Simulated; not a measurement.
# Pt4Ge4, PBE: a self-consistent calculation at fixed positions

Program: an electronic-structure code (development build), plane waves with its own PAW datasets. The cell matches entry 2107071 of the Crystallography Open Database, at 1.016 times its volume per atom.

## Input

Lengths are in Å, energies in eV and positions fractional. Keys for the starting density, mixing and convergence are left out.

```yaml
crystal:
  lattice:
    - [5.749634, 0.0, 0.0]
    - [0.0, 3.716803, 0.0]
    - [0.0, 0.0, 6.116589]
  atoms:
    - { symbol: Pt, position: [0.9995, 0.25, 0.1908] }
    - { symbol: Pt, position: [0.5005, 0.75, 0.6908] }
    - { symbol: Pt, position: [0.4995, 0.25, 0.3092] }
    - { symbol: Pt, position: [0.0005, 0.75, 0.8092] }
    - { symbol: Ge, position: [0.185, 0.25, 0.59] }
    - { symbol: Ge, position: [0.315, 0.75, 0.09] }
    - { symbol: Ge, position: [0.685, 0.25, 0.91] }
    - { symbol: Ge, position: [0.815, 0.75, 0.41] }
kpoints:
  mp_grid: { grid: [3, 5, 3], shift: [0.0, 0.0, 0.0] }
magnetization:
  spin_polarized: false
scf:
  occupations: { method: fermi_dirac }
  lower_state_search: "off"
hamiltonian:
  pseudopotentials: { kind: paw }
  xc: pbe
basis:
  ecutwfc: 420
```

## Result

- Free energy: -67275.6498 eV per cell, -8409.4562 eV per atom (its zero depends on the PAW datasets)
- Energy extrapolated to zero smearing: -67275.6099 eV per cell
- Valence electrons: 128
- k-points at the start of the run: 12
- Spin: not polarised

Electrons near each atom are the smooth valence density's integral over a sphere (radii in Å: Pt 1.40, Ge 1.40). The spheres may overlap, only waves up to 11 Å⁻¹ are summed, and the values aren't ionic charges.

| Atom | Electrons |
|---|---|
| Pt 1 | 17.20 |
| Pt 2 | 17.20 |
| Pt 3 | 17.20 |
| Pt 4 | 17.20 |
| Ge 5 | 13.17 |
| Ge 6 | 13.17 |
| Ge 7 | 13.17 |
| Ge 8 | 13.17 |

Long-wave Fourier components of the smooth valence density, as its integral over the cell times exp(-iG·r), in electrons:

| h k l | d, Å | Re | Im |
|---|---|---|---|
| 1 0 1 | 4.189 | 4.84 | 0.00 |
| 1 0 -1 | 4.189 | 4.84 | 0.00 |
| 0 1 1 | 3.176 | -21.2 | 0.00 |
| 0 1 -1 | 3.176 | 21.2 | 0.00 |
| 0 0 2 | 3.058 | -16.0 | 0.00 |
| 2 0 0 | 2.875 | 16.0 | 0.00 |
| 1 1 1 | 2.780 | 28.6 | 0.00 |
| 1 1 -1 | 2.780 | 28.6 | 0.00 |
| 1 -1 1 | 2.780 | -28.6 | 0.00 |
| 1 -1 -1 | 2.780 | -28.6 | 0.00 |
| 1 0 2 | 2.700 | -29.9 | 0.00 |
| 1 0 -2 | 2.700 | 29.9 | 0.00 |
| 2 0 1 | 2.602 | 14.1 | 0.00 |
| 2 0 -1 | 2.602 | -14.1 | 0.00 |

This state isn't known to be the ground state.
